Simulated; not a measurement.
# Fe2CrAl, r2SCAN: a self-consistent calculation at fixed positions

Program: an electronic-structure code (development build), plane waves with its own PAW datasets. The cell is a crystal's, with a point defect. It was generated, and needn't be a real material.

## Input

Lengths are in Å, energies in eV and positions fractional. Keys for the starting density, mixing and convergence are left out.

```yaml
crystal:
  lattice:
    - [-0.005405, 2.864683, 2.761791]
    - [2.784559, 0.055786, 2.7006]
    - [2.828077, 2.847009, 0.012268]
  atoms:
    - { symbol: Fe, position: [0.252784, 0.270742, 0.2412] }
    - { symbol: Fe, position: [0.744615, 0.770984, 0.739894] }
    - { symbol: Cr, position: [0.487306, 0.503817, 0.525303] }
    - { symbol: Al, position: [0.981266, 0.987221, 0.991485] }
kpoints:
  mp_grid: { grid: [6, 6, 6], shift: [0.0, 0.0, 0.0] }
magnetization:
  spin_polarized: false
scf:
  occupations: { method: cold, width: 0.0135 }
  lower_state_search: "off"
hamiltonian:
  pseudopotentials: { kind: paw }
  xc: r2scan
basis:
  ecutwfc: 500
```

## Result

- Free energy: -12894.0205 eV per cell, -3223.5051 eV per atom (its zero depends on the PAW datasets)
- Energy extrapolated to zero smearing: -12894.0204 eV per cell
- Valence electrons: 49
- k-points at the start of the run: 112
- Spin: not polarised

Electrons near each atom are the smooth valence density's integral over a sphere (radii in Å: Fe 1.40, Cr 1.40, Al 1.40). The spheres may overlap, only waves up to 11 Å⁻¹ are summed, and the values aren't ionic charges.

| Atom | Electrons |
|---|---|
| Fe 1 | 16.42 |
| Fe 2 | 16.40 |
| Cr 3 | 14.05 |
| Al 4 | 3.07 |

Long-wave Fourier components of the smooth valence density, as the integral over the cell of the density times exp(-iG·r), in electrons:

| h k l | d, Å | Re | Im |
|---|---|---|---|
| 1 0 0 | 3.251 | -9.70 | -0.70 |
| 1 1 1 | 3.240 | -8.37 | 1.19 |
| 0 0 1 | 3.222 | -9.06 | 1.60 |
| 0 1 0 | 3.155 | -8.99 | 0.29 |
| 1 0 1 | 2.827 | -12.7 | -2.14 |
| 0 1 1 | 2.808 | -12.8 | 0.02 |
| 1 1 0 | 2.724 | -12.4 | 3.25 |
| 1 1 2 | 2.006 | 22.9 | -1.80 |
| 2 1 1 | 1.988 | 22.9 | -1.12 |
| 1 -1 0 | 1.979 | 22.6 | 2.95 |
| 1 0 -1 | 1.973 | 22.5 | 0.66 |
| 1 2 1 | 1.938 | 21.9 | -3.97 |
| 0 1 -1 | 1.936 | 21.9 | -2.22 |
| 2 1 2 | 1.714 | -6.30 | 0.90 |

This state isn't known to be the ground state. Spin polarisation was switched off, and a magnetic state may lie much lower.
